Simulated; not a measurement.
# Ca2S10RbTa3, a composed functional: a self-consistent calculation at fixed positions

Program: an electronic-structure code (development build), plane waves with its own PAW datasets. The cell is a known structure type with other elements put in, then strained and with its atoms displaced. It was generated, and needn't be a real material.

## Input

Lengths are in Å, energies in eV and positions fractional. Keys for the starting density, mixing and convergence are left out.

```yaml
crystal:
  lattice:
    - [4.48047, 0.000824, -0.014306]
    - [0.000824, 4.433734, -0.022825]
    - [-0.055796, -0.089021, 17.317414]
  atoms:
    - { symbol: Ca, position: [0.484059, 0.507771, 0.144888] }
    - { symbol: Ca, position: [0.49555, 0.48029, 0.85113] }
    - { symbol: S, position: [0.007235, 0.01228, 0.404103] }
    - { symbol: S, position: [0.000443, 0.003102, 0.595798] }
    - { symbol: S, position: [0.983243, 0.495663, 0.268191] }
    - { symbol: S, position: [0.510312, 0.003246, 0.262222] }
    - { symbol: S, position: [0.996778, 0.488291, 0.738156] }
    - { symbol: S, position: [0.489405, 0.996725, 0.737883] }
    - { symbol: S, position: [0.013396, 0.500246, 0.004993] }
    - { symbol: S, position: [0.499828, 0.996898, 0.001522] }
    - { symbol: S, position: [0.99618, 0.003373, 0.121085] }
    - { symbol: S, position: [0.998402, 0.005189, 0.880292] }
    - { symbol: Rb, position: [0.49362, 0.502574, 0.499707] }
    - { symbol: Ta, position: [0.007857, 0.010054, 0.99983] }
    - { symbol: Ta, position: [0.985384, 0.025574, 0.282343] }
    - { symbol: Ta, position: [0.003556, 0.99975, 0.715913] }
kpoints:
  mp_grid: { grid: [4, 4, 1], shift: [0.5, 0.5, 0.0] }
magnetization:
  spin_polarized: false
scf:
  occupations: { method: cold, width: 0.2363 }
  lower_state_search: "off"
hamiltonian:
  pseudopotentials: { kind: paw }
  xc: { exchange: { rpbe: 0.19, b88: 0.81 }, correlation: lyp }
basis:
  ecutwfc: 420
```

## Result

- Free energy: -45854.5298 eV per cell, -2865.9081 eV per atom (its zero depends on the PAW datasets)
- Energy extrapolated to zero smearing: -45854.5552 eV per cell
- Valence electrons: 128
- k-points at the start of the run: 8
- Spin: not polarised

Electrons near each atom are the smooth valence density's integral over a sphere (radii in Å: Ca 1.40, S 1.32, Rb 1.40, Ta 1.40). The spheres may overlap, only waves up to 11 Å⁻¹ are summed, and the values aren't ionic charges.

| Atom | Electrons |
|---|---|
| Ca 1 | 8.32 |
| Ca 2 | 8.34 |
| S 3 | 5.57 |
| S 4 | 5.61 |
| S 5 | 5.85 |
| S 6 | 5.78 |
| S 7 | 5.79 |
| S 8 | 5.76 |
| S 9 | 5.86 |
| S 10 | 5.82 |
| S 11 | 5.78 |
| S 12 | 5.81 |
| Rb 13 | 7.44 |
| Ta 14 | 12.54 |
| Ta 15 | 12.09 |
| Ta 16 | 12.02 |

Long-wave Fourier components of the smooth valence density, as its integral over the cell times exp(-iG·r), in electrons:

| h k l | d, Å | Re | Im |
|---|---|---|---|
| 0 0 1 | 17.317 | 19.0 | -0.16 |
| 0 0 2 | 8.658 | -12.7 | -0.29 |
| 0 0 3 | 5.772 | 11.5 | -1.08 |
| 1 0 0 | 4.480 | 24.2 | -0.90 |
| 0 1 0 | 4.434 | 24.0 | -3.53 |
| 1 0 -1 | 4.344 | 0.27 | -0.86 |
| 1 0 1 | 4.331 | 3.19 | -1.23 |
| 0 0 4 | 4.329 | 24.2 | -1.39 |
| 0 1 -1 | 4.306 | 2.62 | -0.51 |
| 0 1 1 | 4.284 | 1.54 | -0.32 |
| 1 0 -2 | 3.990 | -4.67 | -1.86 |
| 1 0 2 | 3.969 | -6.34 | -1.82 |
| 0 1 -2 | 3.963 | -7.51 | 1.52 |
| 0 1 2 | 3.930 | -3.58 | 1.10 |

This state isn't known to be the ground state.
